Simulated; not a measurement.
# Cs4H4, a composed functional: a self-consistent calculation at fixed positions

Program: an electronic-structure code (development build), plane waves with its own PAW datasets. The cell is strained, with displaced atoms. It was generated, and needn't be a real material.

## Input

Lengths are in Å, energies in eV and positions fractional. Keys for the starting density, mixing and convergence are left out.

```yaml
crystal:
  lattice:
    - [-6.431185, 3.113252, 3.208403]
    - [3.076208, -3.045198, 6.069982]
    - [3.119969, 2.977656, -0.055652]
  atoms:
    - { symbol: Cs, position: [0.996411, 0.002131, 0.00738] }
    - { symbol: Cs, position: [0.999758, 0.480241, 0.526412] }
    - { symbol: Cs, position: [0.505201, 0.733117, 0.263386] }
    - { symbol: Cs, position: [0.506011, 0.258294, 0.773156] }
    - { symbol: H, position: [0.256945, 0.360738, 0.112359] }
    - { symbol: H, position: [0.236299, 0.888489, 0.603432] }
    - { symbol: H, position: [0.751681, 0.115969, 0.388347] }
    - { symbol: H, position: [0.768183, 0.636236, 0.856118] }
kpoints:
  mp_grid: { grid: [3, 3, 5], shift: [0.0, 0.0, 0.0] }
magnetization:
  spin_polarized: false
scf:
  occupations: { method: fermi_dirac, width: 0.1236 }
  lower_state_search: "off"
hamiltonian:
  pseudopotentials: { kind: paw }
  xc:
    exchange: { pbe: { weight: 1.0, kappa: 1.003, mu: 0.1395 } }
    correlation: pbe
total_charge: -1
basis:
  ecutwfc: 420
```

## Result

- Free energy: -22430.2131 eV per cell, -2803.7766 eV per atom (its zero depends on the PAW datasets)
- Energy extrapolated to zero smearing: -22430.1371 eV per cell
- Valence electrons: 41
- k-points at the start of the run: 23
- Spin: not polarised

Electrons near each atom are the smooth valence density's integral over a sphere (radii in Å: Cs 1.40, H 0.66). The spheres may overlap, only waves up to 11 Å⁻¹ are summed, and the values aren't ionic charges.

| Atom | Electrons |
|---|---|
| Cs 1 | 6.73 |
| Cs 2 | 6.72 |
| Cs 3 | 6.72 |
| Cs 4 | 6.73 |
| H 5 | 0.59 |
| H 6 | 0.58 |
| H 7 | 0.59 |
| H 8 | 0.59 |

Long-wave Fourier components of the smooth valence density, as its integral over the cell times exp(-iG·r), in electrons:

| h k l | d, Å | Re | Im |
|---|---|---|---|
| 0 1 0 | 7.340 | -0.84 | -1.06 |
| 1 0 0 | 7.293 | 0.19 | 0.67 |
| 1 -1 0 | 5.697 | 1.27 | 0.73 |
| 1 1 0 | 4.772 | 0.78 | -0.50 |
| 1 0 -1 | 4.191 | -0.06 | -0.77 |
| 0 0 1 | 4.074 | 0.20 | 0.64 |
| 1 -1 -1 | 3.716 | 0.09 | 0.08 |
| 0 2 0 | 3.670 | -0.03 | 0.45 |
| 2 0 0 | 3.647 | 12.7 | -0.22 |
| 0 1 -1 | 3.643 | -0.21 | 0.15 |
| 1 1 -1 | 3.567 | 12.1 | 2.51 |
| 1 -2 0 | 3.537 | 11.9 | -1.39 |
| 2 -1 0 | 3.521 | -0.77 | 0.40 |
| 0 1 1 | 3.486 | 11.8 | -1.28 |

This state isn't known to be the ground state.
